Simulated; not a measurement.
# Tm2SiSe6S, LDA: a self-consistent calculation at fixed positions

Program: an electronic-structure code (development build), plane waves with its own PAW datasets. The cell is a crystal's, with a point defect. It was generated, and needn't be a real material.

## Input

Lengths are in Å, energies in eV and positions fractional. Keys for the starting density, mixing and convergence are left out.

```yaml
crystal:
  lattice:
    - [0.017895, 5.239166, -0.040582]
    - [3.855429, 0.013068, -0.013411]
    - [1.972485, 2.70528, -10.842489]
  atoms:
    - { symbol: Tm, position: [0.332652, 0.79472, 0.353359] }
    - { symbol: Tm, position: [0.669157, 0.172417, 0.640438] }
    - { symbol: Si, position: [0.999362, 0.010376, 0.003613] }
    - { symbol: Se, position: [0.22867, 0.227266, 0.547343] }
    - { symbol: Se, position: [0.769807, 0.775246, 0.453509] }
    - { symbol: Se, position: [0.654121, 0.406247, 0.209738] }
    - { symbol: Se, position: [0.161475, 0.382695, 0.208655] }
    - { symbol: Se, position: [0.353983, 0.613966, 0.793587] }
    - { symbol: Se, position: [0.846678, 0.598183, 0.795261] }
    - { symbol: S, position: [0.548886, 0.11873, 0.000516] }
kpoints:
  mp_grid: { grid: [4, 5, 2], shift: [0.5, 0.5, 0.0] }
magnetization:
  spin_polarized: false
scf:
  occupations: { method: fermi_dirac }
  lower_state_search: "off"
hamiltonian:
  pseudopotentials: { kind: paw }
  xc: lda
basis:
  ecutwfc: 420
```

## Result

- Free energy: -59147.1178 eV per cell, -5914.7118 eV per atom (its zero depends on the PAW datasets)
- Energy extrapolated to zero smearing: -59146.7118 eV per cell
- Valence electrons: 152
- k-points at the start of the run: 20
- Spin: not polarised

Electrons near each atom are the smooth valence density's integral over a sphere (radii in Å: Tm 1.40, Si 1.40, Se 1.40, S 1.32). The spheres may overlap, only waves up to 11 Å⁻¹ are summed, and the values aren't ionic charges.

| Atom | Electrons |
|---|---|
| Tm 1 | 21.03 |
| Tm 2 | 21.01 |
| Si 3 | 2.70 |
| Se 4 | 15.02 |
| Se 5 | 15.02 |
| Se 6 | 15.00 |
| Se 7 | 14.99 |
| Se 8 | 14.98 |
| Se 9 | 14.92 |
| S 10 | 5.07 |

Long-wave Fourier components of the smooth valence density, as its integral over the cell times exp(-iG·r), in electrons:

| h k l | d, Å | Re | Im |
|---|---|---|---|
| 0 0 1 | 10.814 | -31.5 | -0.75 |
| 0 0 2 | 5.407 | -26.6 | 0.46 |
| 1 0 1 | 5.109 | -13.0 | 1.15 |
| 1 0 0 | 5.074 | -18.7 | 1.46 |
| 1 0 2 | 4.269 | 22.5 | 2.42 |
| 1 0 -1 | 4.208 | 24.3 | 0.26 |
| 0 1 1 | 3.800 | -14.3 | 0.11 |
| 0 1 0 | 3.791 | -17.5 | -1.04 |
| 0 0 3 | 3.605 | -13.7 | 3.02 |
| 0 1 2 | 3.409 | -22.5 | -7.28 |
| 0 1 -1 | 3.390 | -20.7 | -4.59 |
| 1 0 3 | 3.360 | -12.4 | -0.64 |
| 1 0 -2 | 3.311 | -9.34 | 2.25 |
| 1 1 1 | 3.115 | -9.54 | -1.54 |

This state isn't known to be the ground state.
